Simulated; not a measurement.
# Bi2Cu4Fe4, PBE: a self-consistent calculation at fixed positions

Program: an electronic-structure code (development build), plane waves with its own PAW datasets. The cell is disordered. It was generated, and needn't be a real material.

## Input

Lengths are in Å, energies in eV and positions fractional. Keys for the starting density, mixing and convergence are left out.

```yaml
crystal:
  lattice:
    - [5.905294, -0.412904, 0.56441]
    - [-0.183167, 5.358222, -0.358455]
    - [0.089651, -0.009892, 5.768724]
  atoms:
    - { symbol: Bi, position: [0.167426, 0.054688, 0.65639] }
    - { symbol: Bi, position: [0.655212, 0.06575, 0.152038] }
    - { symbol: Cu, position: [0.560741, 0.874664, 0.726095] }
    - { symbol: Cu, position: [0.802406, 0.266802, 0.555715] }
    - { symbol: Fe, position: [0.126603, 0.175847, 0.198103] }
    - { symbol: Fe, position: [0.775037, 0.674911, 0.355895] }
    - { symbol: Fe, position: [0.476452, 0.368129, 0.882083] }
    - { symbol: Fe, position: [0.21931, 0.558015, 0.616643] }
    - { symbol: Cu, position: [0.91257, 0.458114, 0.959884] }
    - { symbol: Cu, position: [0.277157, 0.735424, 0.205015] }
kpoints:
  mp_grid: { grid: [3, 4, 3], shift: [0.0, 0.5, 0.0] }
magnetization:
  spin_polarized: false
scf:
  occupations: { method: fermi_dirac, width: 0.0189 }
  lower_state_search: "off"
hamiltonian:
  pseudopotentials: { kind: paw }
  xc: pbe
basis:
  ecutwfc: 420
```

## Result

- Free energy: -69205.3495 eV per cell, -6920.5350 eV per atom (its zero depends on the PAW datasets)
- Energy extrapolated to zero smearing: -69205.3305 eV per cell
- Valence electrons: 170
- k-points at the start of the run: 18
- Spin: not polarised

Electrons near each atom are the smooth valence density's integral over a sphere (radii in Å: Bi 1.40, Cu 1.40, Fe 1.40). The spheres may overlap, only waves up to 11 Å⁻¹ are summed, and the values aren't ionic charges.

| Atom | Electrons |
|---|---|
| Bi 1 | 12.92 |
| Bi 2 | 12.95 |
| Cu 3 | 18.47 |
| Cu 4 | 18.55 |
| Fe 5 | 15.30 |
| Fe 6 | 15.24 |
| Fe 7 | 15.38 |
| Fe 8 | 15.42 |
| Cu 9 | 18.44 |
| Cu 10 | 18.30 |

Long-wave Fourier components of the smooth valence density, as its integral over the cell times exp(-iG·r), in electrons:

| h k l | d, Å | Re | Im |
|---|---|---|---|
| 1 0 0 | 5.879 | 1.42 | 2.11 |
| 0 0 1 | 5.725 | -1.33 | 5.43 |
| 0 1 0 | 5.332 | -8.85 | -6.43 |
| 1 0 1 | 4.332 | -9.06 | -20.2 |
| 1 -1 0 | 4.168 | -28.1 | 16.2 |
| 0 1 -1 | 4.019 | -19.2 | -1.69 |
| 1 0 -1 | 3.904 | -2.30 | 10.7 |
| 0 1 1 | 3.794 | 4.14 | -14.2 |
| 1 1 0 | 3.762 | -2.29 | -18.6 |
| 1 -1 1 | 3.578 | -7.56 | -15.6 |
| 1 -1 -1 | 3.194 | 3.60 | -4.50 |
| 1 1 1 | 3.182 | -13.8 | -2.53 |
| 1 1 -1 | 3.107 | -4.22 | 7.52 |
| 2 0 0 | 2.939 | -25.3 | -5.98 |

This state isn't known to be the ground state.
